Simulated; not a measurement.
# As4Se6, a composed functional: a self-consistent calculation at fixed positions

Program: an electronic-structure code (development build), plane waves with its own PAW datasets. The cell is a known structure type with other elements put in, at an estimated volume. It was generated, and needn't be a real material.

## Input

Lengths are in Å, energies in eV and positions fractional. Keys for the starting density, mixing and convergence are left out.

```yaml
crystal:
  lattice:
    - [0.0, 3.796611, 0.0]
    - [6.778581, -1.898305, 0.0]
    - [0.824588, 0.0, -9.312779]
  atoms:
    - { symbol: As, position: [0.6129, 0.2258, 0.5596] }
    - { symbol: As, position: [0.3871, 0.7742, 0.4404] }
    - { symbol: As, position: [0.201, 0.402, 0.8592] }
    - { symbol: As, position: [0.799, 0.598, 0.1408] }
    - { symbol: Se, position: [0.0289, 0.0578, 0.7116] }
    - { symbol: Se, position: [0.9711, 0.9422, 0.2884] }
    - { symbol: Se, position: [0.778, 0.556, 0.6594] }
    - { symbol: Se, position: [0.222, 0.444, 0.3406] }
    - { symbol: Se, position: [0.3747, 0.7494, 0.9637] }
    - { symbol: Se, position: [0.6253, 0.2506, 0.0363] }
kpoints:
  mp_grid: { grid: [4, 2, 1], shift: [0, 0, 0] }
magnetization:
  spin_polarized: false
scf:
  occupations: { method: fermi_dirac, width: 0.0159 }
hamiltonian:
  pseudopotentials: { kind: paw }
  xc: { exchange: pbe, correlation: pbe, exx: { coeff: 0.27 } }
basis:
  ecutwfc: 420
```

## Result

The hybrid ran on the mesh above. Its free energy and density were then corrected to a 5×3×2 mesh, by adding the change that a PBE run showed between the two meshes.

- Free energy: -52252.9023 eV per cell, -5225.2902 eV per atom (its zero depends on the PAW datasets)
- Valence electrons: 156
- k-points at the start of the run: 6
- Spin: not polarised

Electrons near each atom are the smooth valence density's integral over a sphere (radii in Å: As 1.40, Se 1.40). The spheres may overlap, only waves up to 11 Å⁻¹ are summed, and the values aren't ionic charges.

| Atom | Electrons |
|---|---|
| As 1 | 13.78 |
| As 2 | 13.78 |
| As 3 | 13.71 |
| As 4 | 13.71 |
| Se 5 | 14.93 |
| Se 6 | 14.93 |
| Se 7 | 14.95 |
| Se 8 | 14.95 |
| Se 9 | 14.92 |
| Se 10 | 14.92 |

Long-wave Fourier components of the smooth valence density, as the integral over the cell of the density times exp(-iG·r), in electrons:

| h k l | d, Å | Re | Im |
|---|---|---|---|
| 0 0 1 | 9.313 | -2.44 | 0.00 |
| 0 1 0 | 6.752 | -18.3 | 0.00 |
| 0 1 1 | 5.711 | 6.96 | 0.00 |
| 0 1 -1 | 5.251 | -24.9 | 0.00 |
| 0 0 2 | 4.656 | 2.31 | 0.00 |
| 0 1 2 | 4.002 | -14.4 | 0.00 |
| 0 1 -2 | 3.684 | 4.92 | 0.00 |
| 1 0 0 | 3.655 | 0.89 | 0.00 |
| 1 -1 0 | 3.655 | 0.88 | 0.00 |
| 1 0 1 | 3.430 | -5.38 | 0.00 |
| 1 -1 -1 | 3.430 | -5.37 | 0.00 |
| 0 2 0 | 3.376 | -1.35 | 0.00 |
| 1 0 -1 | 3.375 | -3.75 | 0.00 |
| 1 -1 1 | 3.375 | -3.75 | 0.00 |

This state isn't known to be the ground state.
